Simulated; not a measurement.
# Cu2O8Bi4, a composed functional: a self-consistent calculation at fixed positions

Program: an electronic-structure code (development build), plane waves with its own PAW datasets. The cell is a crystal's, with a point defect. It was generated, and needn't be a real material.

## Input

Lengths are in Å, energies in eV and positions fractional. Keys for the starting density, mixing and convergence are left out.

```yaml
crystal:
  lattice:
    - [0.00456, -0.016016, 5.720183]
    - [4.181278, -4.214377, 2.875107]
    - [4.202257, 4.239916, -2.868451]
  atoms:
    - { symbol: Cu, position: [0.200398, 0.005212, 0.001884] }
    - { symbol: O, position: [0.666173, 0.002732, 0.016624] }
    - { symbol: Bi, position: [0.321571, 0.848216, 0.490897] }
    - { symbol: Bi, position: [0.175605, 0.503261, 0.832359] }
    - { symbol: Bi, position: [0.667241, 0.158397, 0.518893] }
    - { symbol: Bi, position: [0.828396, 0.497319, 0.167864] }
    - { symbol: O, position: [0.836079, 0.897336, 0.289396] }
    - { symbol: O, position: [0.754931, 0.708677, 0.934869] }
    - { symbol: O, position: [0.440481, 0.105692, 0.678885] }
    - { symbol: O, position: [0.582063, 0.289079, 0.12475] }
    - { symbol: O, position: [0.262974, 0.098459, 0.307663] }
    - { symbol: O, position: [0.390407, 0.683442, 0.093558] }
    - { symbol: O, position: [0.060299, 0.915229, 0.703783] }
    - { symbol: Cu, position: [0.965898, 0.314321, 0.87769] }
kpoints:
  mp_grid: { grid: [4, 3, 3], shift: [0.0, 0.5, 0.0] }
magnetization:
  spin_polarized: false
scf:
  occupations: { method: fermi_dirac, width: 0.0665 }
  lower_state_search: "off"
hamiltonian:
  pseudopotentials: { kind: paw }
  xc: { exchange: rpw86, correlation: none }
basis:
  ecutwfc: 420
```

## Result

- Free energy: -67106.3056 eV per cell, -4793.3075 eV per atom (its zero depends on the PAW datasets)
- Energy extrapolated to zero smearing: -67106.2704 eV per cell
- Valence electrons: 146
- k-points at the start of the run: 19
- Spin: not polarised

Electrons near each atom are the smooth valence density's integral over a sphere (radii in Å: Cu 1.40, O 0.95, Bi 1.40). The spheres may overlap, only waves up to 11 Å⁻¹ are summed, and the values aren't ionic charges.

| Atom | Electrons |
|---|---|
| Cu 1 | 19.49 |
| O 2 | 5.31 |
| Bi 3 | 12.86 |
| Bi 4 | 12.92 |
| Bi 5 | 12.94 |
| Bi 6 | 13.04 |
| O 7 | 5.56 |
| O 8 | 5.62 |
| O 9 | 5.69 |
| O 10 | 5.57 |
| O 11 | 5.74 |
| O 12 | 5.75 |
| O 13 | 5.73 |
| Cu 14 | 19.61 |

Long-wave Fourier components of the smooth valence density, as its integral over the cell times exp(-iG·r), in electrons:

| h k l | d, Å | Re | Im |
|---|---|---|---|
| 0 0 1 | 5.965 | 29.9 | 7.10 |
| 0 1 0 | 5.929 | 18.5 | -12.5 |
| 1 1 -1 | 4.747 | -5.37 | -20.1 |
| 1 1 0 | 4.729 | -1.19 | -24.1 |
| 1 0 0 | 4.723 | 12.6 | -8.56 |
| 1 0 -1 | 4.721 | 9.23 | -17.1 |
| 0 1 -1 | 4.219 | -23.6 | -2.09 |
| 0 1 1 | 4.192 | -5.13 | -8.61 |
| 1 1 -2 | 3.159 | 4.70 | -0.92 |
| 1 2 -1 | 3.150 | -18.3 | -9.13 |
| 1 0 1 | 3.146 | 29.0 | 10.5 |
| 1 0 -2 | 3.145 | -19.8 | -30.7 |
| 1 1 1 | 3.142 | -10.9 | -26.1 |
| 1 2 0 | 3.139 | 10.7 | 3.38 |

This state isn't known to be the ground state.
